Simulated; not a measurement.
# N3Dy3Mg3, PBE: a self-consistent calculation at fixed positions

Program: an electronic-structure code (development build), plane waves with its own PAW datasets. The cell is a known structure type with other elements put in, at an estimated volume. It was generated, and needn't be a real material.

## Input

Lengths are in Å, energies in eV and positions fractional. Keys for the starting density, mixing and convergence are left out.

```yaml
crystal:
  lattice:
    - [3.360069, 5.81981063, 0.0]
    - [-3.360069, 5.81981063, 0.0]
    - [0.0, 0.0, 4.11759588]
  atoms:
    - { symbol: "N", position: [0.3333, 0.3334, 0.5] }
    - { symbol: "N", position: [0.6667, 0.6666, 0.5] }
    - { symbol: Dy, position: [0.5712, 0.4288, 0.0] }
    - { symbol: Dy, position: [0.4288, 0.0, 0.0] }
    - { symbol: Dy, position: [0.0, 0.5712, 0.0] }
    - { symbol: "N", position: [0.0, 0.0, 0.0] }
    - { symbol: Mg, position: [0.2442, 0.7558, 0.5] }
    - { symbol: Mg, position: [0.7558, 0.0, 0.5] }
    - { symbol: Mg, position: [0.0, 0.2442, 0.5] }
kpoints:
  mp_grid: { grid: [3, 3, 5], shift: [0.0, 0.0, 0.0] }
magnetization:
  spin_polarized: true
scf:
  occupations: { method: fermi_dirac }
hamiltonian:
  pseudopotentials: { kind: paw }
  xc: pbe
basis:
  ecutwfc: 420
```

## Result

- Free energy: -38738.8288 eV per cell, -4304.3143 eV per atom (its zero depends on the PAW datasets)
- Energy extrapolated to zero smearing: -38738.5753 eV per cell
- Valence electrons: 105
- k-points at the start of the run: 12
- Spin: collinear
- Total spin moment of the cell: about 14.9 μB

Electrons near each atom are the smooth valence density's integral over a sphere (radii in Å: N 1.02, Dy 1.40, Mg 1.40). The spheres may overlap, only waves up to 11 Å⁻¹ are summed, and the values aren't ionic charges. The spin moments are the program's own, from other spheres that don't overlap.

| Atom | Electrons | Spin moment, μB |
|---|---|---|
| N 1 | 4.51 | 0.01 |
| N 2 | 4.51 | 0.01 |
| Dy 3 | 17.86 | 4.62 |
| Dy 4 | 17.86 | 4.62 |
| Dy 5 | 17.86 | 4.62 |
| N 6 | 4.44 | -0.04 |
| Mg 7 | 9.02 | 0.04 |
| Mg 8 | 9.02 | 0.04 |
| Mg 9 | 9.02 | 0.04 |

Long-wave Fourier components of the smooth valence density, as its integral over the cell times exp(-iG·r), in electrons:

| h k l | d, Å | Re | Im |
|---|---|---|---|
| 1 0 0 | 5.820 | -4.31 | 0.00 |
| 1 1 0 | 5.820 | -4.31 | 0.00 |
| 0 1 0 | 5.820 | -4.32 | 0.00 |
| 0 0 1 | 4.118 | 17.2 | 0.00 |
| 1 0 1 | 3.361 | -11.5 | 0.00 |
| 1 0 -1 | 3.361 | -11.5 | 0.00 |
| 1 1 1 | 3.361 | -11.5 | 0.00 |
| 1 1 -1 | 3.361 | -11.5 | 0.00 |
| 0 1 1 | 3.361 | -11.5 | 0.00 |
| 0 1 -1 | 3.361 | -11.5 | 0.00 |
| 2 1 0 | 3.360 | -11.7 | 8.10 |
| 1 2 0 | 3.360 | -11.7 | -8.10 |
| 1 -1 0 | 3.360 | -11.7 | -8.10 |
| 2 0 0 | 2.910 | 20.8 | 0.00 |

This state isn't known to be the ground state. An open f shell has many self-consistent states, and a run often ends in a higher one.
